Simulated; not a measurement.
# Bi4Hg2CdS9, a composed functional: a self-consistent calculation at fixed positions

Program: an electronic-structure code (development build), plane waves with its own PAW datasets. The cell is a known structure type with other elements put in, at an estimated volume. It was generated, and needn't be a real material.

## Input

Lengths are in Å, energies in eV and positions fractional. Keys for the starting density, mixing and convergence are left out.

```yaml
crystal:
  lattice:
    - [0.0, 3.925487, 0.0]
    - [6.43776, -1.962744, 0.0]
    - [2.541711, 0.0, -14.608518]
  atoms:
    - { symbol: Bi, position: [0.74841, 0.49682, 0.87418] }
    - { symbol: Bi, position: [0.25159, 0.50318, 0.12582] }
    - { symbol: Bi, position: [0.34673, 0.69346, 0.56472] }
    - { symbol: Bi, position: [0.65327, 0.30654, 0.43528] }
    - { symbol: Hg, position: [0.04613, 0.09226, 0.68288] }
    - { symbol: Hg, position: [0.95387, 0.90774, 0.31712] }
    - { symbol: Cd, position: [0.0, 0.0, 0.0] }
    - { symbol: S, position: [0.6358, 0.2716, 0.0361] }
    - { symbol: S, position: [0.3642, 0.7284, 0.9639] }
    - { symbol: S, position: [0.1138, 0.2276, 0.844] }
    - { symbol: S, position: [0.8862, 0.7724, 0.156] }
    - { symbol: S, position: [0.0, 0.0, 0.5] }
    - { symbol: S, position: [0.7064, 0.4128, 0.6146] }
    - { symbol: S, position: [0.2936, 0.5872, 0.3854] }
    - { symbol: S, position: [0.4085, 0.817, 0.7266] }
    - { symbol: S, position: [0.5915, 0.183, 0.2734] }
kpoints:
  mp_grid: { grid: [5, 3, 2], shift: [0.0, 0.5, 0.5] }
magnetization:
  spin_polarized: false
scf:
  occupations: { method: cold, width: 0.0264 }
  lower_state_search: "off"
hamiltonian:
  pseudopotentials: { kind: paw }
  xc: { exchange: r2scan, correlation: pbesol }
basis:
  ecutwfc: 500
```

## Result

- Free energy: -93848.1908 eV per cell, -5865.5119 eV per atom (its zero depends on the PAW datasets)
- Energy extrapolated to zero smearing: -93848.1908 eV per cell
- Valence electrons: 174
- k-points at the start of the run: 15
- Spin: not polarised

Electrons near each atom are the smooth valence density's integral over a sphere (radii in Å: Bi 1.40, Hg 1.40, Cd 1.40, S 1.32). The spheres may overlap, only waves up to 11 Å⁻¹ are summed, and the values aren't ionic charges.

| Atom | Electrons |
|---|---|
| Bi 1 | 12.62 |
| Bi 2 | 12.62 |
| Bi 3 | 12.67 |
| Bi 4 | 12.67 |
| Hg 5 | 18.45 |
| Hg 6 | 18.45 |
| Cd 7 | 18.69 |
| S 8 | 5.40 |
| S 9 | 5.40 |
| S 10 | 5.38 |
| S 11 | 5.38 |
| S 12 | 5.37 |
| S 13 | 5.36 |
| S 14 | 5.36 |
| S 15 | 5.31 |
| S 16 | 5.31 |

Long-wave Fourier components of the smooth valence density, as its integral over the cell times exp(-iG·r), in electrons:

| h k l | d, Å | Re | Im |
|---|---|---|---|
| 0 0 1 | 14.608 | -1.06 | 0.00 |
| 0 0 2 | 7.304 | 13.8 | 0.00 |
| 0 1 0 | 6.343 | 14.5 | 0.00 |
| 0 1 1 | 6.220 | 5.63 | 0.00 |
| 0 1 -1 | 5.484 | -12.0 | 0.00 |
| 0 1 2 | 5.256 | -3.81 | 0.00 |
| 0 0 3 | 4.870 | 26.8 | 0.00 |
| 0 1 -2 | 4.428 | -11.6 | 0.00 |
| 0 1 3 | 4.228 | 33.4 | 0.00 |
| 1 0 0 | 3.750 | 28.3 | 0.00 |
| 1 -1 0 | 3.750 | 28.3 | 0.00 |
| 1 0 1 | 3.677 | 15.4 | 0.00 |
| 1 -1 -1 | 3.677 | 15.4 | 0.00 |
| 0 0 4 | 3.652 | -5.99 | 0.00 |

This state isn't known to be the ground state.
